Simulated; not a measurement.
# Sr4Br2N2, a composed functional: a self-consistent calculation at fixed positions

Program: an electronic-structure code (development build), plane waves with its own PAW datasets. The cell is a crystal's, with a point defect. It was generated, and needn't be a real material.

## Input

Lengths are in Å, energies in eV and positions fractional. Keys for the starting density, mixing and convergence are left out.

```yaml
crystal:
  lattice:
    - [5.863539, 3.50023, -0.068494]
    - [-1.952136, 3.496114, -0.043616]
    - [1.931487, 1.060225, 7.12683]
  atoms:
    - { symbol: Sr, position: [0.274152, 0.486642, 0.672585] }
    - { symbol: Sr, position: [0.783869, 0.997039, 0.674044] }
    - { symbol: Br, position: [0.23197, 0.995145, 0.320868] }
    - { symbol: Sr, position: [0.726282, 0.484555, 0.318382] }
    - { symbol: "N", position: [0.997305, 0.504908, 0.492048] }
    - { symbol: "N", position: [0.506558, 0.000388, 0.497819] }
    - { symbol: Br, position: [0.011928, 0.995538, 0.003602] }
    - { symbol: Sr, position: [0.505575, 0.498455, 0.993945] }
kpoints:
  mp_grid: { grid: [2, 3, 2], shift: [0, 0, 0] }
magnetization:
  spin_polarized: false
scf:
  occupations: { method: fermi_dirac }
hamiltonian:
  pseudopotentials: { kind: paw }
  xc:
    exchange: pbe
    correlation: pbe
    exx: { coeff: 0.21, omega: 0.171 }
basis:
  ecutwfc: 420
```

## Result

The hybrid ran on the mesh above. Its free energy and density were then corrected to a 3×5×3 mesh, by adding the change that a PBE run showed between the two meshes.

- Free energy: -20523.2524 eV per cell, -2565.4065 eV per atom (its zero depends on the PAW datasets)
- Valence electrons: 64
- k-points at the start of the run: 8
- Spin: not polarised

Electrons near each atom are the smooth valence density's integral over a sphere (radii in Å: Sr 1.40, Br 1.40, N 1.02). The spheres may overlap, only waves up to 11 Å⁻¹ are summed, and the values aren't ionic charges.

| Atom | Electrons |
|---|---|
| Sr 1 | 8.10 |
| Sr 2 | 8.19 |
| Br 3 | 6.04 |
| Sr 4 | 8.13 |
| N 5 | 4.57 |
| N 6 | 4.61 |
| Br 7 | 6.12 |
| Sr 8 | 8.05 |

Long-wave Fourier components of the smooth valence density, as the integral over the cell of the density times exp(-iG·r), in electrons:

| h k l | d, Å | Re | Im |
|---|---|---|---|
| 0 0 1 | 7.147 | -9.45 | 1.67 |
| 1 0 0 | 6.541 | -2.31 | 2.26 |
| 1 0 1 | 5.706 | -0.24 | -0.91 |
| 1 0 -1 | 4.257 | -3.40 | -1.38 |
| 0 1 0 | 4.002 | -3.38 | -0.67 |
| 1 0 2 | 3.599 | -3.17 | -1.88 |
| 0 0 2 | 3.574 | 4.74 | -1.45 |
| 0 1 -1 | 3.525 | -0.69 | -1.27 |
| 1 1 0 | 3.466 | 4.16 | 1.80 |
| 0 1 1 | 3.460 | -0.78 | 1.82 |
| 1 -1 0 | 3.363 | 3.71 | 0.87 |
| 2 0 1 | 3.360 | 3.71 | -2.54 |
| 1 1 1 | 3.296 | -1.95 | -1.79 |
| 2 0 0 | 3.271 | -1.72 | 0.53 |

This state isn't known to be the ground state.
